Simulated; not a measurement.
# S6Tl4Sn2, r2SCAN: a self-consistent calculation at fixed positions

Program: an electronic-structure code (development build), plane waves with its own PAW datasets. The cell matches entry 1540278 of the Crystallography Open Database, at 1.017 times its volume per atom.

## Input

Lengths are in Å, energies in eV and positions fractional. Keys for the starting density, mixing and convergence are left out.

```yaml
crystal:
  lattice:
    - [0.0, 3.857905, 0.0]
    - [11.590307, -1.928952, 0.0]
    - [0.523273, 0.0, -7.408756]
  atoms:
    - { symbol: S, position: [0.087, 0.174, 0.9884] }
    - { symbol: S, position: [0.913, 0.826, 0.0116] }
    - { symbol: Tl, position: [0.5059, 0.0118, 0.7475] }
    - { symbol: Tl, position: [0.4941, 0.9882, 0.2525] }
    - { symbol: Tl, position: [0.3364, 0.6728, 0.7875] }
    - { symbol: Tl, position: [0.6636, 0.3272, 0.2125] }
    - { symbol: Sn, position: [0.1491, 0.2982, 0.7188] }
    - { symbol: Sn, position: [0.8509, 0.7018, 0.2812] }
    - { symbol: S, position: [0.0894, 0.1788, 0.472] }
    - { symbol: S, position: [0.9106, 0.8212, 0.528] }
    - { symbol: S, position: [0.7141, 0.4282, 0.712] }
    - { symbol: S, position: [0.2859, 0.5718, 0.288] }
kpoints:
  mp_grid: { grid: [5, 2, 3], shift: [0.0, 0.0, 0.0] }
magnetization:
  spin_polarized: false
scf:
  occupations: { method: fermi_dirac }
  lower_state_search: "off"
hamiltonian:
  pseudopotentials: { kind: paw }
  xc: r2scan
total_charge: 2
basis:
  ecutwfc: 500
```

## Result

- Free energy: -63363.8845 eV per cell, -5280.3237 eV per atom (its zero depends on the PAW datasets)
- Energy extrapolated to zero smearing: -63363.7500 eV per cell
- Valence electrons: 114
- k-points at the start of the run: 16
- Spin: not polarised

Electrons near each atom are the smooth valence density's integral over a sphere (radii in Å: S 1.32, Tl 1.40, Sn 1.40). The spheres may overlap, only waves up to 11 Å⁻¹ are summed, and the values aren't ionic charges.

| Atom | Electrons |
|---|---|
| S 1 | 5.16 |
| S 2 | 5.16 |
| Tl 3 | 11.06 |
| Tl 4 | 11.06 |
| Tl 5 | 11.05 |
| Tl 6 | 11.05 |
| Sn 7 | 12.29 |
| Sn 8 | 12.29 |
| S 9 | 5.16 |
| S 10 | 5.16 |
| S 11 | 5.23 |
| S 12 | 5.23 |

Long-wave Fourier components of the smooth valence density, as its integral over the cell times exp(-iG·r), in electrons:

| h k l | d, Å | Re | Im |
|---|---|---|---|
| 0 1 0 | 11.562 | 5.04 | 0.00 |
| 0 0 1 | 7.409 | -2.20 | 0.00 |
| 0 1 1 | 6.448 | 9.59 | 0.00 |
| 0 1 -1 | 6.047 | -7.22 | 0.00 |
| 0 2 0 | 5.781 | -15.8 | 0.00 |
| 0 2 1 | 4.722 | -1.08 | 0.00 |
| 0 2 -1 | 4.409 | 0.31 | 0.00 |
| 0 3 0 | 3.854 | 33.0 | 0.00 |
| 1 0 0 | 3.805 | -3.90 | 0.00 |
| 1 -1 0 | 3.805 | -3.89 | 0.00 |
| 0 0 2 | 3.704 | -41.2 | 0.00 |
| 0 1 2 | 3.602 | -4.82 | 0.00 |
| 0 3 1 | 3.522 | 1.75 | 0.00 |
| 0 1 -2 | 3.458 | 17.7 | 0.00 |

This state isn't known to be the ground state.
